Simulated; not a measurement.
# Ni3Hf, a composed functional: a self-consistent calculation at fixed positions

Program: an electronic-structure code (development build), plane waves with its own PAW datasets. The cell is a known structure type with other elements put in, at an estimated volume. It was generated, and needn't be a real material.

## Input

Lengths are in Å, energies in eV and positions fractional. Keys for the starting density, mixing and convergence are left out.

```yaml
crystal:
  lattice:
    - [3.650981, 0.0, 0.0]
    - [0.0, 3.650981, 0.0]
    - [0.0, 0.0, 3.650981]
  atoms:
    - { symbol: Ni, position: [0.0, 0.5, 0.5] }
    - { symbol: Ni, position: [0.5, 0.0, 0.5] }
    - { symbol: Ni, position: [0.5, 0.5, 0.0] }
    - { symbol: Hf, position: [0.0, 0.0, 0.0] }
kpoints:
  mp_grid: { grid: [5, 5, 5], shift: [0.5, 0.5, 0.5] }
magnetization:
  spin_polarized: false
scf:
  occupations: { method: fermi_dirac, width: 0.025 }
  lower_state_search: "off"
hamiltonian:
  pseudopotentials: { kind: paw }
  xc: { exchange: rpw86, correlation: lda }
basis:
  ecutwfc: 420
```

## Result

- Free energy: -33570.1132 eV per cell, -8392.5283 eV per atom (its zero depends on the PAW datasets)
- Energy extrapolated to zero smearing: -33570.1091 eV per cell
- Valence electrons: 80
- k-points at the start of the run: 10
- Spin: not polarised

Electrons near each atom are the smooth valence density's integral over a sphere (radii in Å: Ni 1.38, Hf 1.40). The spheres may overlap, only waves up to 11 Å⁻¹ are summed, and the values aren't ionic charges.

| Atom | Electrons |
|---|---|
| Ni 1 | 18.09 |
| Ni 2 | 18.09 |
| Ni 3 | 18.09 |
| Hf 4 | 24.55 |

Long-wave Fourier components of the smooth valence density, as the integral over the cell of the density times exp(-iG·r), in electrons:

| h k l | d, Å | Re | Im |
|---|---|---|---|
| 0 0 1 | 3.651 | 4.66 | 0.00 |
| 0 1 0 | 3.651 | 4.66 | 0.00 |
| 1 0 0 | 3.651 | 4.66 | 0.00 |
| 0 1 1 | 2.582 | 2.99 | 0.00 |
| 0 1 -1 | 2.582 | 2.99 | 0.00 |
| 1 0 1 | 2.582 | 2.99 | 0.00 |
| 1 0 -1 | 2.582 | 2.99 | 0.00 |
| 1 1 0 | 2.582 | 2.99 | 0.00 |
| 1 -1 0 | 2.582 | 2.99 | 0.00 |
| 1 1 1 | 2.108 | 45.7 | 0.00 |
| 1 1 -1 | 2.108 | 45.7 | 0.00 |
| 1 -1 1 | 2.108 | 45.7 | 0.00 |
| 1 -1 -1 | 2.108 | 45.7 | 0.00 |
| 0 0 2 | 1.825 | 39.8 | 0.00 |

This state isn't known to be the ground state. Spin polarisation was switched off, and a magnetic state may lie much lower.
